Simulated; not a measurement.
# Sr2ZnN2, PBEsol: a self-consistent calculation at fixed positions

Program: an electronic-structure code (development build), plane waves with its own PAW datasets. The cell is strained, with displaced atoms. It was generated, and needn't be a real material.

## Input

Lengths are in Å, energies in eV and positions fractional. Keys for the starting density, mixing and convergence are left out.

```yaml
crystal:
  lattice:
    - [0.010843, 3.824059, -0.012034]
    - [3.815657, 0.010843, -0.00531]
    - [1.922154, 1.937631, -6.399487]
  atoms:
    - { symbol: Sr, position: [0.341887, 0.374845, 0.320997] }
    - { symbol: Sr, position: [0.679704, 0.687695, 0.651752] }
    - { symbol: Zn, position: [0.994963, 0.014544, 0.005517] }
    - { symbol: "N", position: [0.140681, 0.152995, 0.707732] }
    - { symbol: "N", position: [0.855929, 0.851252, 0.298358] }
kpoints:
  mp_grid: { grid: [5, 5, 3], shift: [0.5, 0.0, 0.5] }
magnetization:
  spin_polarized: false
scf:
  occupations: { method: cold, width: 0.0397 }
  lower_state_search: "off"
hamiltonian:
  pseudopotentials: { kind: paw }
  xc: pbesol
basis:
  ecutwfc: 420
```

## Result

- Free energy: -11025.1757 eV per cell, -2205.0351 eV per atom (its zero depends on the PAW datasets)
- Energy extrapolated to zero smearing: -11025.1757 eV per cell
- Valence electrons: 42
- k-points at the start of the run: 38
- Spin: not polarised

Electrons near each atom are the smooth valence density's integral over a sphere (radii in Å: Sr 1.40, Zn 1.40, N 1.02). The spheres may overlap, only waves up to 11 Å⁻¹ are summed, and the values aren't ionic charges.

| Atom | Electrons |
|---|---|
| Sr 1 | 8.16 |
| Sr 2 | 8.22 |
| Zn 3 | 11.77 |
| N 4 | 4.71 |
| N 5 | 4.79 |

Long-wave Fourier components of the smooth valence density, as the integral over the cell of the density times exp(-iG·r), in electrons:

| h k l | d, Å | Re | Im |
|---|---|---|---|
| 0 0 1 | 6.391 | -0.08 | -0.99 |
| 1 0 1 | 3.670 | 8.12 | -0.20 |
| 0 1 1 | 3.659 | 9.22 | -0.80 |
| 1 0 0 | 3.657 | 8.76 | 0.76 |
| 0 1 0 | 3.653 | 7.72 | 0.36 |
| 0 0 2 | 3.195 | -2.66 | -1.17 |
| 1 0 2 | 2.855 | 10.6 | 0.77 |
| 0 1 2 | 2.846 | 10.6 | -1.21 |
| 0 1 -1 | 2.838 | 10.2 | -2.91 |
| 1 0 -1 | 2.837 | 10.6 | -0.97 |
| 1 1 1 | 2.709 | 22.2 | -2.31 |
| 1 -1 0 | 2.693 | 22.0 | 2.14 |
| 1 1 2 | 2.500 | 1.67 | -0.55 |
| 1 1 0 | 2.488 | 2.69 | 0.44 |

This state isn't known to be the ground state.
